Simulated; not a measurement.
# CsCrP2S7, PBE with spin-orbit coupling: a self-consistent calculation at fixed positions

Program: an electronic-structure code (development build), plane waves with its own PAW datasets. The cell is strained, with displaced atoms. It was generated, and needn't be a real material.

## Input

Lengths are in Å, energies in eV and positions fractional. Keys for the starting density, mixing and convergence are left out.

```yaml
crystal:
  lattice:
    - [4.53131, 4.844234, -0.074027]
    - [4.551185, -4.862111, 0.027593]
    - [0.977056, 0.069381, -6.942039]
  atoms:
    - { symbol: Cs, position: [0.893496, 0.097769, 0.998317] }
    - { symbol: Cr, position: [0.485154, 0.51266, 0.501949] }
    - { symbol: P, position: [0.943074, 0.658078, 0.573432] }
    - { symbol: P, position: [0.335858, 0.063719, 0.424773] }
    - { symbol: S, position: [0.674638, 0.636719, 0.769364] }
    - { symbol: S, position: [0.353616, 0.322703, 0.228162] }
    - { symbol: S, position: [0.845009, 0.523464, 0.333001] }
    - { symbol: S, position: [0.475106, 0.159388, 0.669009] }
    - { symbol: S, position: [0.170377, 0.547129, 0.71761] }
    - { symbol: S, position: [0.452175, 0.821559, 0.285194] }
    - { symbol: S, position: [0.007066, 0.995653, 0.498162] }
kpoints:
  mp_grid: { grid: [3, 3, 3], shift: [0.0, 0.5, 0.0] }
magnetization:
  noncollinear: true
  spin_orbit: true
scf:
  occupations: { method: fermi_dirac }
hamiltonian:
  pseudopotentials: { kind: paw_fr }
  xc: pbe
basis:
  ecutwfc: 420
```

## Result

- Free energy: -16883.2124 eV per cell, -1534.8375 eV per atom (its zero depends on the PAW datasets)
- Energy extrapolated to zero smearing: -16883.0490 eV per cell
- Valence electrons: 75
- k-points at the start of the run: 14
- Spin: spinor wavefunctions, with every site's spin moment under 0.01 μB

Electrons near each atom are the smooth valence density's integral over a sphere (radii in Å: Cs 1.40, Cr 1.40, P 1.39, S 1.32). The spheres may overlap, only waves up to 11 Å⁻¹ are summed, and the values aren't ionic charges.

| Atom | Electrons |
|---|---|
| Cs 1 | 6.68 |
| Cr 2 | 13.09 |
| P 3 | 5.14 |
| P 4 | 5.10 |
| S 5 | 5.32 |
| S 6 | 5.31 |
| S 7 | 5.30 |
| S 8 | 5.27 |
| S 9 | 5.40 |
| S 10 | 5.35 |
| S 11 | 5.33 |

Long-wave Fourier components of the smooth valence density, as its integral over the cell times exp(-iG·r), in electrons:

| h k l | d, Å | Re | Im |
|---|---|---|---|
| 0 0 1 | 6.936 | -23.9 | 0.19 |
| 0 1 0 | 6.617 | -10.9 | 0.73 |
| 1 0 0 | 6.571 | -10.4 | -1.17 |
| 1 0 1 | 5.084 | 8.52 | 8.84 |
| 0 1 1 | 5.025 | 9.26 | -8.86 |
| 1 -1 0 | 4.852 | 15.0 | -2.72 |
| 0 1 -1 | 4.581 | 13.9 | -1.87 |
| 1 0 -1 | 4.508 | 13.7 | 2.77 |
| 1 1 0 | 4.494 | 5.35 | 0.23 |
| 1 1 1 | 4.048 | -10.5 | 0.53 |
| 1 -1 1 | 4.015 | -8.47 | 9.39 |
| 1 -1 -1 | 3.938 | -8.89 | 9.23 |
| 1 1 -1 | 3.545 | 1.32 | -0.01 |
| 0 0 2 | 3.468 | 4.14 | -0.04 |

A later search on this cell and these settings reached a state 127 meV per atom lower, so the state above isn't the ground state.
